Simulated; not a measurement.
# Li4Y4O8, a composed functional: a self-consistent calculation at fixed positions

Program: an electronic-structure code (development build), plane waves with its own PAW datasets. The cell is a known structure type with other elements put in, at an estimated volume, with no exact symmetry. It was generated, and needn't be a real material.

## Input

Lengths are in Å, energies in eV and positions fractional. Keys for the starting density, mixing and convergence are left out.

```yaml
crystal:
  lattice:
    - [6.13005569, 0.12143377, -0.01057101]
    - [0.12272392, 5.85021498, -0.05980552]
    - [-3.00600477, -0.11198168, 5.7104106]
  atoms:
    - { symbol: Li, position: [0.255519, 0.627527, 0.001821] }
    - { symbol: Li, position: [0.746151, 0.13454, 0.493522] }
    - { symbol: Li, position: [0.74786, 0.375985, 0.99427] }
    - { symbol: Li, position: [0.246811, 0.880173, 0.500473] }
    - { symbol: "Y", position: [0.247458, 0.12856, 0.999384] }
    - { symbol: "Y", position: [0.747289, 0.626404, 0.506123] }
    - { symbol: "Y", position: [0.755817, 0.870324, 0.001934] }
    - { symbol: "Y", position: [0.251222, 0.371477, 0.500807] }
    - { symbol: O, position: [0.994478, 0.15403, 0.195052] }
    - { symbol: O, position: [0.004011, 0.651906, 0.298116] }
    - { symbol: O, position: [0.005396, 0.849387, 0.80492] }
    - { symbol: O, position: [0.009018, 0.345244, 0.707645] }
    - { symbol: O, position: [0.455044, 0.103243, 0.753404] }
    - { symbol: O, position: [0.561256, 0.597151, 0.757593] }
    - { symbol: O, position: [0.559996, 0.902053, 0.255046] }
    - { symbol: O, position: [0.44742, 0.405574, 0.248817] }
kpoints:
  mp_grid: { grid: [4, 3, 3], shift: [0.0, 0.0, 0.0] }
magnetization:
  spin_polarized: false
scf:
  occupations: { method: tetrahedron }
  lower_state_search: "off"
hamiltonian:
  pseudopotentials: { kind: paw }
  xc: { exchange: rpw86, correlation: pbe }
basis:
  ecutwfc: 420
```

## Result

- Free energy: -20985.0406 eV per cell, -1311.5650 eV per atom (its zero depends on the PAW datasets)
- Valence electrons: 104
- k-points at the start of the run: 19
- Spin: not polarised

Electrons near each atom are the smooth valence density's integral over a sphere (radii in Å: Li 1.40, Y 1.40, O 0.95). The spheres may overlap, only waves up to 11 Å⁻¹ are summed, and the values aren't ionic charges.

| Atom | Electrons |
|---|---|
| Li 1 | 3.17 |
| Li 2 | 3.11 |
| Li 3 | 3.25 |
| Li 4 | 3.05 |
| Y 5 | 9.14 |
| Y 6 | 9.09 |
| Y 7 | 9.16 |
| Y 8 | 9.10 |
| O 9 | 5.72 |
| O 10 | 5.71 |
| O 11 | 5.72 |
| O 12 | 5.72 |
| O 13 | 5.71 |
| O 14 | 5.72 |
| O 15 | 5.71 |
| O 16 | 5.72 |

Long-wave Fourier components of the smooth valence density, as the integral over the cell of the density times exp(-iG·r), in electrons:

| h k l | d, Å | Re | Im |
|---|---|---|---|
| 0 1 0 | 5.846 | -0.29 | -0.36 |
| 0 0 1 | 5.704 | 0.96 | 0.30 |
| 1 0 0 | 5.418 | 1.50 | 0.34 |
| 1 0 -1 | 5.377 | 0.86 | 0.15 |
| 0 1 -1 | 4.123 | 16.6 | 0.32 |
| 1 1 -1 | 4.049 | -2.07 | 0.37 |
| 0 1 1 | 4.044 | 17.1 | -0.19 |
| 1 1 0 | 4.028 | -17.3 | 0.40 |
| 1 -1 0 | 3.921 | 18.1 | -0.02 |
| 1 -1 -1 | 3.871 | -2.18 | -0.47 |
| 1 0 1 | 3.244 | 0.81 | 0.10 |
| 1 0 -2 | 3.218 | 2.62 | 0.18 |
| 2 0 -1 | 3.063 | -0.62 | 0.74 |
| 0 2 0 | 2.923 | -1.21 | -0.14 |

This state isn't known to be the ground state.
